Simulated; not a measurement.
# LaPt5Hg4O4, PBE: a self-consistent calculation at fixed positions

Program: an electronic-structure code (development build), plane waves with its own PAW datasets. The cell is a stack of two films. It was generated, and needn't be a real material.

## Input

Lengths are in Å, energies in eV and positions fractional. Keys for the starting density, mixing and convergence are left out.

```yaml
crystal:
  lattice:
    - [4.03896, -0.018535, 0.00634]
    - [-0.04211, 8.906749, -0.108811]
    - [0.011852, -0.089532, 7.414873]
  atoms:
    - { symbol: La, position: [0.159568, 0.926981, 0.106543] }
    - { symbol: Pt, position: [0.128145, 0.258455, 0.104566] }
    - { symbol: Pt, position: [0.128286, 0.59652, 0.108694] }
    - { symbol: Pt, position: [0.624176, 0.429365, 0.108596] }
    - { symbol: Pt, position: [0.619673, 0.6777, 0.320573] }
    - { symbol: Pt, position: [0.639973, 0.17343, 0.310252] }
    - { symbol: Hg, position: [0.747255, 0.140593, 0.875851] }
    - { symbol: Hg, position: [0.222141, 0.106738, 0.495049] }
    - { symbol: Hg, position: [0.755344, 0.430104, 0.625483] }
    - { symbol: Hg, position: [0.235299, 0.807178, 0.744513] }
    - { symbol: O, position: [0.093354, 0.287601, 0.742176] }
    - { symbol: O, position: [0.573421, 0.967589, 0.629794] }
    - { symbol: O, position: [0.375921, 0.582969, 0.505641] }
    - { symbol: O, position: [0.901939, 0.655339, 0.864006] }
kpoints:
  mp_grid: { grid: [5, 2, 3], shift: [0.5, 0.0, 0.0] }
magnetization:
  spin_polarized: false
scf:
  occupations: { method: fermi_dirac }
  lower_state_search: "off"
hamiltonian:
  pseudopotentials: { kind: paw }
  xc: pbe
basis:
  ecutwfc: 420
```

## Result

- Free energy: -126376.6411 eV per cell, -9026.9029 eV per atom (its zero depends on the PAW datasets)
- Energy extrapolated to zero smearing: -126376.5285 eV per cell
- Valence electrons: 205
- k-points at the start of the run: 16
- Spin: not polarised

Electrons near each atom are the smooth valence density's integral over a sphere (radii in Å: La 1.40, Pt 1.40, Hg 1.40, O 0.95). The spheres may overlap, only waves up to 11 Å⁻¹ are summed, and the values aren't ionic charges.

| Atom | Electrons |
|---|---|
| La 1 | 8.24 |
| Pt 2 | 17.20 |
| Pt 3 | 17.12 |
| Pt 4 | 17.20 |
| Pt 5 | 17.09 |
| Pt 6 | 17.24 |
| Hg 7 | 18.72 |
| Hg 8 | 18.91 |
| Hg 9 | 18.49 |
| Hg 10 | 18.60 |
| O 11 | 5.53 |
| O 12 | 5.47 |
| O 13 | 5.55 |
| O 14 | 5.48 |

Long-wave Fourier components of the smooth valence density, as its integral over the cell times exp(-iG·r), in electrons:

| h k l | d, Å | Re | Im |
|---|---|---|---|
| 0 1 0 | 8.905 | -8.82 | -23.5 |
| 0 0 1 | 7.413 | 7.45 | -8.57 |
| 0 1 -1 | 5.766 | -4.37 | -17.8 |
| 0 1 1 | 5.630 | -18.3 | 11.6 |
| 0 2 0 | 4.452 | -13.4 | -31.6 |
| 1 0 0 | 4.039 | -1.65 | 3.65 |
| 0 2 -1 | 3.858 | 15.3 | 3.71 |
| 0 2 1 | 3.777 | -34.8 | 9.61 |
| 0 0 2 | 3.707 | -8.70 | -24.8 |
| 1 -1 0 | 3.691 | -20.2 | -15.7 |
| 1 1 0 | 3.665 | 21.5 | -22.5 |
| 1 0 1 | 3.551 | 22.4 | 14.4 |
| 1 0 -1 | 3.542 | 20.2 | -13.3 |
| 0 1 -2 | 3.452 | 5.06 | -47.9 |

This state isn't known to be the ground state.
